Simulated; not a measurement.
# W2Fe2O8, r2SCAN: a self-consistent calculation at fixed positions

Program: an electronic-structure code (development build), plane waves with its own PAW datasets. The cell is a slab in vacuum. It was generated, and needn't be a real material.

## Input

Lengths are in Å, energies in eV and positions fractional. Keys for the starting density, mixing and convergence are left out.

```yaml
crystal:
  lattice:
    - [4.959274, 0.0, 0.0]
    - [-2.1e-05, -7.457808, 0.0]
    - [0.0, 0.0, 13.836634]
  atoms:
    - { symbol: W, position: [0.243803, 0.51857, 0.21471] }
    - { symbol: W, position: [0.741255, 0.886101, 0.046981] }
    - { symbol: Fe, position: [0.754351, 0.394889, 0.047727] }
    - { symbol: Fe, position: [0.247691, 0.008773, 0.221216] }
    - { symbol: O, position: [0.576274, 0.140309, 0.030192] }
    - { symbol: O, position: [0.904557, 0.382217, 0.17767] }
    - { symbol: O, position: [0.413079, 0.261133, 0.233438] }
    - { symbol: O, position: [0.088618, 0.036845, 0.082961] }
    - { symbol: O, position: [0.078606, 0.746882, 0.232332] }
    - { symbol: O, position: [0.411951, 0.533313, 0.093424] }
    - { symbol: O, position: [0.907503, 0.664386, 0.038972] }
    - { symbol: O, position: [0.585053, 0.87741, 0.170704] }
kpoints:
  mp_grid: { grid: [4, 3, 1], shift: [0.5, 0.0, 0.0] }
magnetization:
  spin_polarized: false
scf:
  occupations: { method: fermi_dirac }
  lower_state_search: "off"
hamiltonian:
  pseudopotentials: { kind: paw }
  xc: r2scan
basis:
  ecutwfc: 500
```

## Result

- Free energy: -34300.4440 eV per cell, -2858.3703 eV per atom (its zero depends on the PAW datasets)
- Energy extrapolated to zero smearing: -34300.3715 eV per cell
- Valence electrons: 108
- k-points at the start of the run: 6
- Spin: not polarised

Electrons near each atom are the smooth valence density's integral over a sphere (radii in Å: W 1.40, Fe 1.40, O 0.95). The spheres may overlap, only waves up to 11 Å⁻¹ are summed, and the values aren't ionic charges.

| Atom | Electrons |
|---|---|
| W 1 | 12.51 |
| W 2 | 12.58 |
| Fe 3 | 15.28 |
| Fe 4 | 15.21 |
| O 5 | 5.53 |
| O 6 | 5.56 |
| O 7 | 5.52 |
| O 8 | 5.48 |
| O 9 | 5.63 |
| O 10 | 5.62 |
| O 11 | 5.67 |
| O 12 | 5.62 |

Long-wave Fourier components of the smooth valence density, as the integral over the cell of the density times exp(-iG·r), in electrons:

| h k l | d, Å | Re | Im |
|---|---|---|---|
| 0 0 1 | 13.837 | 62.0 | -68.3 |
| 0 1 0 | 7.458 | 0.34 | -0.25 |
| 0 0 2 | 6.918 | -4.86 | -52.5 |
| 0 1 1 | 6.565 | -1.02 | -1.75 |
| 0 1 -1 | 6.565 | -1.98 | 0.54 |
| 0 1 2 | 5.072 | -3.23 | 0.27 |
| 0 1 -2 | 5.072 | -3.94 | -3.10 |
| 1 0 0 | 4.959 | 0.10 | 0.17 |
| 1 0 1 | 4.668 | -18.4 | 19.7 |
| 1 0 -1 | 4.668 | 17.6 | 20.7 |
| 0 0 3 | 4.612 | -5.12 | -4.50 |
| 1 -1 0 | 4.130 | -5.10 | -15.1 |
| 1 1 0 | 4.130 | -2.19 | 1.32 |
| 1 0 2 | 4.031 | 3.76 | 42.5 |

This state isn't known to be the ground state. Spin polarisation was switched off, and a magnetic state may lie much lower.
